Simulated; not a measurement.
# TlCs2F6W, r2SCAN: a self-consistent calculation at fixed positions

Program: an electronic-structure code (development build), plane waves with its own PAW datasets. The cell is a known structure type with other elements put in, at an estimated volume. It was generated, and needn't be a real material.

## Input

Lengths are in Å, energies in eV and positions fractional. Keys for the starting density, mixing and convergence are left out.

```yaml
crystal:
  lattice:
    - [0.0, 4.687511, 4.687511]
    - [4.687511, 0.0, 4.687511]
    - [4.687511, 4.687511, 0.0]
  atoms:
    - { symbol: Tl, position: [0.5, 0.5, 0.5] }
    - { symbol: Cs, position: [0.25, 0.25, 0.25] }
    - { symbol: Cs, position: [0.75, 0.75, 0.75] }
    - { symbol: F, position: [0.782, 0.218, 0.218] }
    - { symbol: F, position: [0.218, 0.782, 0.218] }
    - { symbol: F, position: [0.218, 0.782, 0.782] }
    - { symbol: F, position: [0.782, 0.218, 0.782] }
    - { symbol: F, position: [0.218, 0.218, 0.782] }
    - { symbol: F, position: [0.782, 0.782, 0.218] }
    - { symbol: W, position: [0.0, 0.0, 0.0] }
kpoints:
  mp_grid: { grid: [4, 4, 4], shift: [0.0, 0.0, 0.0] }
magnetization:
  spin_polarized: false
scf:
  occupations: { method: fermi_dirac }
  lower_state_search: "off"
hamiltonian:
  pseudopotentials: { kind: paw }
  xc: r2scan
basis:
  ecutwfc: 500
```

## Result

- Free energy: -38092.5280 eV per cell, -3809.2528 eV per atom (its zero depends on the PAW datasets)
- Energy extrapolated to zero smearing: -38092.3243 eV per cell
- Valence electrons: 87
- k-points at the start of the run: 8
- Spin: not polarised

Electrons near each atom are the smooth valence density's integral over a sphere (radii in Å: Tl 1.40, Cs 1.40, F 0.96, W 1.40). The spheres may overlap, only waves up to 11 Å⁻¹ are summed, and the values aren't ionic charges.

| Atom | Electrons |
|---|---|
| Tl 1 | 11.17 |
| Cs 2 | 6.67 |
| Cs 3 | 6.67 |
| F 4 | 6.74 |
| F 5 | 6.74 |
| F 6 | 6.74 |
| F 7 | 6.74 |
| F 8 | 6.74 |
| F 9 | 6.74 |
| W 10 | 12.65 |

Long-wave Fourier components of the smooth valence density, as its integral over the cell times exp(-iG·r), in electrons:

| h k l | d, Å | Re | Im |
|---|---|---|---|
| 0 0 1 | 5.413 | 8.59 | 0.00 |
| 0 1 0 | 5.413 | 8.59 | 0.00 |
| 1 0 0 | 5.413 | 8.59 | 0.00 |
| 1 1 1 | 5.413 | 8.59 | 0.00 |
| 0 1 1 | 4.688 | 23.0 | 0.00 |
| 1 0 1 | 4.688 | 23.0 | 0.00 |
| 1 1 0 | 4.688 | 23.0 | 0.00 |
| 1 2 1 | 3.315 | 13.1 | 0.00 |
| 2 1 1 | 3.315 | 13.1 | 0.00 |
| 0 1 -1 | 3.315 | 13.1 | 0.00 |
| 1 0 -1 | 3.315 | 13.1 | 0.00 |
| 1 1 2 | 3.315 | 13.1 | 0.00 |
| 1 -1 0 | 3.315 | 13.1 | 0.00 |
| 1 2 2 | 2.827 | -1.49 | 0.00 |

This state isn't known to be the ground state.
